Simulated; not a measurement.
# MnI2, a composed functional: a self-consistent calculation at fixed positions

Program: an electronic-structure code (development build), plane waves with its own PAW datasets. The cell matches entry 9009110 of the Crystallography Open Database, at 1.035 times its volume per atom.

## Input

Lengths are in Å, energies in eV and positions fractional. Keys for the starting density, mixing and convergence are left out.

```yaml
crystal:
  lattice:
    - [4.207475, 0.0, 0.0]
    - [-2.103737, 3.643784, 0.0]
    - [0.0, 0.0, 6.897831]
  atoms:
    - { symbol: Mn, position: [0.0, 0.0, 0.0] }
    - { symbol: I, position: [0.33333, 0.66667, 0.25] }
    - { symbol: I, position: [0.66667, 0.33333, 0.75] }
kpoints:
  mp_grid: { grid: [5, 5, 3], shift: [0.0, 0.0, 0.0] }
magnetization:
  spin_polarized: false
scf:
  occupations: { method: fermi_dirac }
  lower_state_search: "off"
hamiltonian:
  pseudopotentials: { kind: paw }
  xc: { exchange: r2scan, correlation: pbe }
basis:
  ecutwfc: 500
```

## Result

- Free energy: -18957.4254 eV per cell, -6319.1418 eV per atom (its zero depends on the PAW datasets)
- Energy extrapolated to zero smearing: -18957.3071 eV per cell
- Valence electrons: 49
- k-points at the start of the run: 12
- Spin: not polarised

Electrons near each atom are the smooth valence density's integral over a sphere (radii in Å: Mn 1.40, I 1.40). The spheres may overlap, only waves up to 11 Å⁻¹ are summed, and the values aren't ionic charges.

| Atom | Electrons |
|---|---|
| Mn 1 | 13.78 |
| I 2 | 15.04 |
| I 3 | 15.04 |

Long-wave Fourier components of the smooth valence density, as its integral over the cell times exp(-iG·r), in electrons:

| h k l | d, Å | Re | Im |
|---|---|---|---|
| 0 0 1 | 6.898 | 13.7 | 0.00 |
| 1 0 0 | 3.644 | -0.28 | 0.00 |
| 0 1 0 | 3.644 | -0.28 | 0.00 |
| 1 -1 0 | 3.644 | -0.28 | 0.00 |
| 0 0 2 | 3.449 | -11.4 | 0.00 |
| 1 0 1 | 3.222 | -7.82 | 0.00 |
| 1 0 -1 | 3.222 | 29.2 | 0.00 |
| 0 1 1 | 3.222 | 29.2 | 0.00 |
| 0 1 -1 | 3.222 | -7.82 | 0.00 |
| 1 -1 1 | 3.222 | 29.2 | 0.00 |
| 1 -1 -1 | 3.222 | -7.82 | 0.00 |
| 1 0 2 | 2.505 | 17.6 | 0.00 |
| 1 0 -2 | 2.505 | 17.6 | 0.00 |
| 0 1 2 | 2.505 | 17.6 | 0.00 |

This state isn't known to be the ground state.
